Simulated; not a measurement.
# O2LiFe, HSE06: a self-consistent calculation at fixed positions

Program: an electronic-structure code (development build), plane waves with its own PAW datasets. The cell is a known structure type with other elements put in, at an estimated volume. It was generated, and needn't be a real material.

## Input

Lengths are in Å, energies in eV and positions fractional. Keys for the starting density, mixing and convergence are left out.

```yaml
crystal:
  lattice:
    - [2.918644, 0.0, 0.0]
    - [-1.459322, 2.52762, 0.0]
    - [0.0, -1.685077, 4.839627]
  atoms:
    - { symbol: O, position: [0.2416, 0.4832, 0.7248], spin: 0.0 }
    - { symbol: O, position: [0.7584, 0.5168, 0.2752], spin: 0.0 }
    - { symbol: Li, position: [0.0, 0.0, 0.0], spin: 0.0 }
    - { symbol: Fe, position: [0.5, 0.0, 0.5], spin: 4.0 }
kpoints:
  mp_grid: { grid: [7, 7, 4], shift: [0, 0, 0] }
magnetization:
  spin_polarized: true
scf:
  occupations: { method: fermi_dirac, width: 0.0622 }
hamiltonian:
  pseudopotentials: { kind: paw }
  xc: hse06
basis:
  ecutwfc: 420
```

## Result

- Free energy: -5820.7150 eV per cell, -1455.1787 eV per atom (its zero depends on the PAW datasets)
- Energy extrapolated to zero smearing: -5820.7150 eV per cell
- Valence electrons: 31
- k-points at the start of the run: 60
- Spin: collinear
- Total spin moment of the cell: about 5.0 μB

Electrons near each atom are the smooth valence density's integral over a sphere (radii in Å: O 0.95, Li 1.40, Fe 1.40). The spheres may overlap, only waves up to 11 Å⁻¹ are summed, and the values aren't ionic charges. The spin moments are the program's own, from other spheres that don't overlap.

| Atom | Electrons | Spin moment, μB |
|---|---|---|
| O 1 | 5.79 | 0.33 |
| O 2 | 5.79 | 0.33 |
| Li 3 | 3.25 | 0.01 |
| Fe 4 | 16.00 | 4.02 |

Long-wave Fourier components of the smooth valence density, as its integral over the cell times exp(-iG·r), in electrons:

| h k l | d, Å | Re | Im |
|---|---|---|---|
| 0 0 1 | 4.840 | -12.9 | 0.00 |
| 0 1 -1 | 2.490 | -7.83 | 0.00 |
| 1 0 0 | 2.490 | -7.83 | 0.00 |
| 1 -1 0 | 2.490 | -7.83 | 0.00 |
| 0 0 2 | 2.420 | 4.17 | 0.00 |
| 0 1 0 | 2.387 | 3.79 | 0.00 |
| 1 0 -1 | 2.387 | 3.79 | 0.00 |
| 1 -1 1 | 2.387 | 3.79 | 0.00 |
| 0 1 -2 | 2.074 | 16.4 | 0.00 |
| 1 0 1 | 2.074 | 16.4 | 0.00 |
| 1 -1 -1 | 2.074 | 16.4 | 0.00 |
| 0 1 1 | 1.907 | -5.03 | 0.00 |
| 1 0 -2 | 1.907 | -5.03 | 0.00 |
| 1 -1 2 | 1.907 | -5.03 | 0.00 |

This state isn't known to be the ground state. A hybrid can settle in a wrong state on a partly filled d or f shell, so these values are doubtful.
